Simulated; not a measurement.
# Te2Sr2O2Pd, revPBE with spin-orbit coupling: a self-consistent calculation at fixed positions

Program: an electronic-structure code (development build), plane waves with its own PAW datasets. The cell is a known structure type with other elements put in, then strained and with its atoms displaced. It was generated, and needn't be a real material.

## Input

Lengths are in Å, energies in eV and positions fractional. Keys for the starting density, mixing and convergence are left out.

```yaml
crystal:
  lattice:
    - [0.000591, 4.490177, -0.095747]
    - [4.387388, 0.000591, 0.046511]
    - [2.115086, 2.407813, -7.587555]
  atoms:
    - { symbol: Te, position: [0.750933, 0.241373, 0.497527] }
    - { symbol: Te, position: [0.238628, 0.752812, 0.5024] }
    - { symbol: Sr, position: [0.362488, 0.364995, 0.268728] }
    - { symbol: Sr, position: [0.635887, 0.620097, 0.730621] }
    - { symbol: O, position: [0.50811, 0.989212, 0.001294] }
    - { symbol: O, position: [0.00503, 0.500781, 0.997088] }
    - { symbol: Pd, position: [0.996673, 0.986947, 0.000599], spin: 1, spin_axis: [0.25679, 0.29233, -0.9212] }
kpoints:
  mp_grid: { grid: [4, 4, 3], shift: [0.5, 0.5, 0.5] }
magnetization:
  noncollinear: true
  spin_orbit: true
scf:
  occupations: { method: fermi_dirac }
hamiltonian:
  pseudopotentials: { kind: paw_fr }
  xc: revpbe
basis:
  ecutwfc: 420
```

## Result

- Free energy: -29193.2007 eV per cell, -4170.4572 eV per atom (its zero depends on the PAW datasets)
- Energy extrapolated to zero smearing: -29193.1058 eV per cell
- Valence electrons: 82
- k-points at the start of the run: 48
- Spin: spinor wavefunctions
- Total spin moment of the cell: about (0.0, 0.0, 0.0) μB

Electrons near each atom are the smooth valence density's integral over a sphere (radii in Å: Te 1.40, Sr 1.40, O 0.95, Pd 1.40). The spheres may overlap, only waves up to 11 Å⁻¹ are summed, and the values aren't ionic charges. The spin moments are the program's own, under a smooth weight round each atom that overlaps its neighbours', so an atom can show some of a neighbour's spin and they needn't add up to the total.

| Atom | Electrons | Spin moment (x, y, z), μB |
|---|---|---|
| Te 1 | 14.43 | 0.00, 0.00, 0.00 |
| Te 2 | 14.43 | 0.00, 0.00, 0.00 |
| Sr 3 | 8.27 | 0.00, 0.00, 0.00 |
| Sr 4 | 8.28 | 0.00, 0.00, 0.00 |
| O 5 | 5.47 | 0.00, 0.00, 0.00 |
| O 6 | 5.48 | 0.00, 0.00, -0.01 |
| Pd 7 | 16.99 | 0.01, 0.00, -0.01 |

Long-wave Fourier components of the smooth valence density, as its integral over the cell times exp(-iG·r), in electrons:

| h k l | d, Å | Re | Im |
|---|---|---|---|
| 0 0 1 | 7.556 | -2.74 | -0.01 |
| 1 0 1 | 4.353 | 4.93 | 0.41 |
| 1 0 0 | 4.252 | 6.69 | 0.39 |
| 0 1 0 | 4.237 | 6.04 | 1.15 |
| 0 1 1 | 4.189 | 4.83 | 0.93 |
| 0 0 2 | 3.778 | 34.5 | -0.03 |
| 1 0 2 | 3.424 | 21.6 | 0.60 |
| 0 1 -1 | 3.343 | 20.4 | 1.92 |
| 1 0 -1 | 3.282 | 19.7 | 0.26 |
| 0 1 2 | 3.274 | 22.3 | 1.47 |
| 1 1 1 | 3.138 | -7.19 | 0.76 |
| 1 -1 0 | 3.135 | -7.10 | -0.75 |
| 1 -1 1 | 2.943 | 20.6 | 0.16 |
| 1 1 2 | 2.914 | 19.5 | 1.95 |

This state isn't known to be the ground state.
